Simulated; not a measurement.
# Li4Mn2Si2O8, PBE: a self-consistent calculation at fixed positions

Program: an electronic-structure code (development build), plane waves with its own PAW datasets. The cell is strained, with displaced atoms. It was generated, and needn't be a real material.

## Input

Lengths are in Å, energies in eV and positions fractional. Keys for the starting density, mixing and convergence are left out.

```yaml
crystal:
  lattice:
    - [6.447877, 0.027167, 0.051622]
    - [0.023098, 5.518498, 0.016101]
    - [0.040626, 0.014904, 4.993391]
  atoms:
    - { symbol: Li, position: [0.752465, 0.815912, 0.986923] }
    - { symbol: Li, position: [0.761618, 0.164915, 0.534254] }
    - { symbol: Li, position: [0.267651, 0.84722, 0.004862] }
    - { symbol: Li, position: [0.232985, 0.194128, 0.531497] }
    - { symbol: Mn, position: [0.476194, 0.336123, 0.010192] }
    - { symbol: Mn, position: [0.001956, 0.653533, 0.506438] }
    - { symbol: Si, position: [0.017774, 0.309839, 0.987113] }
    - { symbol: Si, position: [0.491627, 0.683912, 0.479726] }
    - { symbol: O, position: [0.481972, 0.70457, 0.192118] }
    - { symbol: O, position: [0.033543, 0.268984, 0.683453] }
    - { symbol: O, position: [0.528284, 0.403511, 0.587177] }
    - { symbol: O, position: [0.973863, 0.633939, 0.076242] }
    - { symbol: O, position: [0.816916, 0.194908, 0.07346] }
    - { symbol: O, position: [0.688669, 0.800673, 0.605839] }
    - { symbol: O, position: [0.194405, 0.193612, 0.110556] }
    - { symbol: O, position: [0.273748, 0.815671, 0.600552] }
kpoints:
  mp_grid: { grid: [3, 3, 4], shift: [0.0, 0.0, 0.0] }
magnetization:
  spin_polarized: false
scf:
  occupations: { method: fermi_dirac }
  lower_state_search: "off"
hamiltonian:
  pseudopotentials: { kind: paw }
  xc: pbe
basis:
  ecutwfc: 420
```

## Result

- Free energy: -14432.0003 eV per cell, -902.0000 eV per atom (its zero depends on the PAW datasets)
- Energy extrapolated to zero smearing: -14431.6559 eV per cell
- Valence electrons: 98
- k-points at the start of the run: 19
- Spin: not polarised

Electrons near each atom are the smooth valence density's integral over a sphere (radii in Å: Li 1.40, Mn 1.40, Si 1.40, O 0.95). The spheres may overlap, only waves up to 11 Å⁻¹ are summed, and the values aren't ionic charges.

| Atom | Electrons |
|---|---|
| Li 1 | 3.63 |
| Li 2 | 3.11 |
| Li 3 | 3.44 |
| Li 4 | 4.53 |
| Mn 5 | 14.11 |
| Mn 6 | 14.11 |
| Si 7 | 8.67 |
| Si 8 | 8.29 |
| O 9 | 5.98 |
| O 10 | 5.95 |
| O 11 | 5.77 |
| O 12 | 5.66 |
| O 13 | 5.88 |
| O 14 | 5.85 |
| O 15 | 5.98 |
| O 16 | 5.78 |

Long-wave Fourier components of the smooth valence density, as its integral over the cell times exp(-iG·r), in electrons:

| h k l | d, Å | Re | Im |
|---|---|---|---|
| 1 0 0 | 6.447 | 1.61 | -2.98 |
| 0 1 0 | 5.518 | -14.5 | 0.06 |
| 0 0 1 | 4.993 | 0.43 | 1.58 |
| 1 1 0 | 4.210 | -1.02 | 5.89 |
| 1 -1 0 | 4.175 | 4.05 | -6.96 |
| 1 0 1 | 3.979 | -11.2 | 1.81 |
| 1 0 -1 | 3.917 | -9.26 | -2.98 |
| 0 1 1 | 3.713 | 2.78 | -19.7 |
| 0 1 -1 | 3.692 | -0.23 | -21.6 |
| 1 1 1 | 3.242 | 5.19 | 1.06 |
| 2 0 0 | 3.224 | 18.6 | 0.67 |
| 1 -1 1 | 3.212 | 8.49 | 0.43 |
| 1 1 -1 | 3.195 | 5.17 | 1.73 |
| 1 -1 -1 | 3.193 | 8.74 | 0.16 |

This state isn't known to be the ground state.
